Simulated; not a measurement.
# F2Pd2O4, r2SCAN: a self-consistent calculation at fixed positions

Program: an electronic-structure code (development build), plane waves with its own PAW datasets. The cell is a known structure type with other elements put in, at an estimated volume. It was generated, and needn't be a real material.

## Input

Lengths are in Å, energies in eV and positions fractional. Keys for the starting density, mixing and convergence are left out.

```yaml
crystal:
  lattice:
    - [1.557995, 2.698526, 0.0]
    - [-1.557995, 2.698526, 0.0]
    - [0.0, 0.0, 10.63854]
  atoms:
    - { symbol: F, position: [0.0, 0.0, 0.0] }
    - { symbol: F, position: [0.0, 0.0, 0.5] }
    - { symbol: Pd, position: [0.3333, 0.3334, 0.25] }
    - { symbol: Pd, position: [0.6666, 0.6667, 0.75] }
    - { symbol: O, position: [0.3333, 0.3334, 0.0919] }
    - { symbol: O, position: [0.6666, 0.6667, 0.5919] }
    - { symbol: O, position: [0.3333, 0.3334, 0.4081] }
    - { symbol: O, position: [0.6667, 0.6667, 0.9081] }
kpoints:
  mp_grid: { grid: [7, 7, 2], shift: [0.0, 0.0, 0.5] }
magnetization:
  spin_polarized: false
scf:
  occupations: { method: fermi_dirac }
  lower_state_search: "off"
hamiltonian:
  pseudopotentials: { kind: paw }
  xc: r2scan
basis:
  ecutwfc: 500
```

## Result

- Free energy: -17841.8435 eV per cell, -2230.2304 eV per atom (its zero depends on the PAW datasets)
- Energy extrapolated to zero smearing: -17841.7954 eV per cell
- Valence electrons: 74
- k-points at the start of the run: 49
- Spin: not polarised

Electrons near each atom are the smooth valence density's integral over a sphere (radii in Å: F 0.96, Pd 1.40, O 0.95). The spheres may overlap, only waves up to 11 Å⁻¹ are summed, and the values aren't ionic charges.

| Atom | Electrons |
|---|---|
| F 1 | 6.51 |
| F 2 | 6.51 |
| Pd 3 | 18.53 |
| Pd 4 | 18.53 |
| O 5 | 5.58 |
| O 6 | 5.58 |
| O 7 | 5.58 |
| O 8 | 5.58 |

Long-wave Fourier components of the smooth valence density, as its integral over the cell times exp(-iG·r), in electrons:

| h k l | d, Å | Re | Im |
|---|---|---|---|
| 0 0 2 | 5.319 | -8.81 | 0.00 |
| 0 1 0 | 2.699 | -8.33 | 0.01 |
| 1 0 0 | 2.699 | -8.33 | 0.00 |
| 1 1 0 | 2.699 | -8.32 | 0.00 |
| 0 0 4 | 2.660 | 20.2 | 0.00 |
| 0 1 1 | 2.616 | -24.9 | 0.01 |
| 0 1 -1 | 2.616 | 24.9 | -0.01 |
| 1 0 1 | 2.616 | -24.9 | -0.01 |
| 1 0 -1 | 2.616 | 24.9 | 0.01 |
| 1 1 1 | 2.616 | 24.9 | 0.00 |
| 1 1 -1 | 2.616 | -24.9 | 0.00 |
| 0 1 2 | 2.407 | 15.7 | 0.00 |
| 0 1 -2 | 2.407 | 15.7 | 0.00 |
| 1 0 2 | 2.407 | 15.7 | 0.00 |

This state isn't known to be the ground state.
